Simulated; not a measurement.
# AlHgK2Se4, r2SCAN: a self-consistent calculation at fixed positions

Program: an electronic-structure code (development build), plane waves with its own PAW datasets. The cell is a known structure type with other elements put in, then strained and with its atoms displaced. It was generated, and needn't be a real material.

## Input

Lengths are in Å, energies in eV and positions fractional. Keys for the starting density, mixing and convergence are left out.

```yaml
crystal:
  lattice:
    - [-4.032062, 4.090578, 3.490044]
    - [4.127151, -4.004125, 3.50007]
    - [3.908049, 3.880112, -3.389678]
  atoms:
    - { symbol: Al, position: [0.472844, 0.503799, 0.02451] }
    - { symbol: Hg, position: [0.98986, 0.050875, 0.067272] }
    - { symbol: K, position: [0.484401, 0.937902, 0.429548] }
    - { symbol: K, position: [0.980718, 0.490036, 0.51464] }
    - { symbol: Se, position: [0.621073, 0.573775, 0.683879] }
    - { symbol: Se, position: [0.450238, 0.088142, 0.009901] }
    - { symbol: Se, position: [0.941691, 0.931814, 0.382837] }
    - { symbol: Se, position: [0.076108, 0.495542, 0.035923] }
kpoints:
  mp_grid: { grid: [4, 4, 3], shift: [0.5, 0.0, 0.5] }
magnetization:
  spin_polarized: false
scf:
  occupations: { method: gaussian, width: 0.2917 }
  lower_state_search: "off"
hamiltonian:
  pseudopotentials: { kind: paw }
  xc: r2scan
basis:
  ecutwfc: 500
```

## Result

- Free energy: -39370.7331 eV per cell, -4921.3416 eV per atom (its zero depends on the PAW datasets)
- Energy extrapolated to zero smearing: -39370.6129 eV per cell
- Valence electrons: 105
- k-points at the start of the run: 24
- Spin: not polarised

Electrons near each atom are the smooth valence density's integral over a sphere (radii in Å: Al 1.40, Hg 1.40, K 1.40, Se 1.40). The spheres may overlap, only waves up to 11 Å⁻¹ are summed, and the values aren't ionic charges.

| Atom | Electrons |
|---|---|
| Al 1 | 1.65 |
| Hg 2 | 18.54 |
| K 3 | 7.91 |
| K 4 | 7.85 |
| Se 5 | 14.89 |
| Se 6 | 14.88 |
| Se 7 | 15.02 |
| Se 8 | 14.94 |

Long-wave Fourier components of the smooth valence density, as its integral over the cell times exp(-iG·r), in electrons:

| h k l | d, Å | Re | Im |
|---|---|---|---|
| 1 -1 0 | 5.747 | 9.54 | -0.56 |
| 0 0 1 | 5.568 | 15.3 | -10.3 |
| 0 1 0 | 5.345 | 12.1 | 1.29 |
| 1 0 0 | 5.320 | 17.3 | 4.89 |
| 1 0 -1 | 5.199 | 13.5 | 5.26 |
| 0 1 -1 | 5.187 | 11.3 | 6.00 |
| 1 -1 -1 | 4.015 | -14.9 | 0.75 |
| 1 -1 1 | 3.983 | -1.31 | 4.17 |
| 1 1 -1 | 3.493 | -21.7 | 9.25 |
| 1 -2 0 | 3.240 | 17.8 | -12.7 |
| 2 -1 0 | 3.224 | 14.7 | 37.0 |
| 0 1 1 | 3.205 | 4.00 | -39.0 |
| 2 -1 -1 | 3.204 | 5.32 | 38.9 |
| 1 -2 1 | 3.196 | 13.1 | -28.4 |

This state isn't known to be the ground state.
